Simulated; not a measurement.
# BiC3N3, a composed functional: a self-consistent calculation at fixed positions

Program: an electronic-structure code (development build), plane waves with its own PAW datasets. The system is an isolated atom, molecule or cluster in a periodic box.

## Input

Lengths are in Å, energies in eV and positions fractional. Keys for the starting density, mixing and convergence are left out.

```yaml
crystal:
  lattice:
    - [14.506534, 0.0, 0.0]
    - [0.0, 14.506534, 0.0]
    - [0.0, 0.0, 14.506534]
  atoms:
    - { symbol: Bi, position: [0.5, 0.5, 0.5] }
    - { symbol: C, position: [0.634013067, 0.5, 0.555054821] }
    - { symbol: "N", position: [0.707978653, 0.5, 0.585441127] }
    - { symbol: C, position: [0.432993467, 0.61605872, 0.555054821] }
    - { symbol: "N", position: [0.396010673, 0.680114797, 0.585441127] }
    - { symbol: C, position: [0.432993467, 0.38394128, 0.555054821] }
    - { symbol: "N", position: [0.396010673, 0.319885203, 0.585441127] }
kpoints:
  mp_grid: { grid: [1, 1, 1], shift: [0.0, 0.0, 0.0] }
magnetization:
  spin_polarized: false
scf:
  occupations: { method: gaussian, width: 0.0118 }
  lower_state_search: "off"
hamiltonian:
  pseudopotentials: { kind: paw }
  xc: { exchange: { rpw86: 0.15, rpbe: 0.85 }, correlation: vwn5 }
basis:
  ecutwfc: 420
```

## Result

- Free energy: -14469.0006 eV per cell, -2067.0001 eV per atom (its zero depends on the PAW datasets)
- Energy extrapolated to zero smearing: -14469.0006 eV per cell
- Valence electrons: 42
- k-points at the start of the run: 1
- Spin: not polarised

Electrons near each atom are the smooth valence density's integral over a sphere (radii in Å: Bi 1.40, C 1.06, N 1.02). The spheres may overlap, only waves up to 11 Å⁻¹ are summed, and the values aren't ionic charges.

| Atom | Electrons |
|---|---|
| Bi 1 | 13.09 |
| C 2 | 4.72 |
| N 3 | 5.20 |
| C 4 | 4.72 |
| N 5 | 5.20 |
| C 6 | 4.72 |
| N 7 | 5.20 |

Long-wave Fourier components of the smooth valence density, as its integral over the cell times exp(-iG·r), in electrons:

| h k l | d, Å | Re | Im |
|---|---|---|---|
| 0 0 1 | 14.507 | -38.1 | 11.8 |
| 0 1 0 | 14.507 | -33.1 | 0.00 |
| 1 0 0 | 14.507 | -33.0 | -1.58 |
| 0 1 1 | 10.258 | 30.3 | -7.88 |
| 0 1 -1 | 10.258 | 30.3 | 7.88 |
| 1 0 1 | 10.258 | 31.1 | -6.53 |
| 1 0 -1 | 10.258 | 29.6 | 9.22 |
| 1 1 0 | 10.258 | 25.9 | -2.80 |
| 1 -1 0 | 10.258 | 25.9 | -2.80 |
| 1 1 1 | 8.375 | -22.8 | 7.19 |
| 1 1 -1 | 8.375 | -25.4 | -2.41 |
| 1 -1 1 | 8.375 | -22.8 | 7.19 |
| 1 -1 -1 | 8.375 | -25.4 | -2.41 |
| 0 0 2 | 7.253 | 27.9 | -19.5 |

This state isn't known to be the ground state.
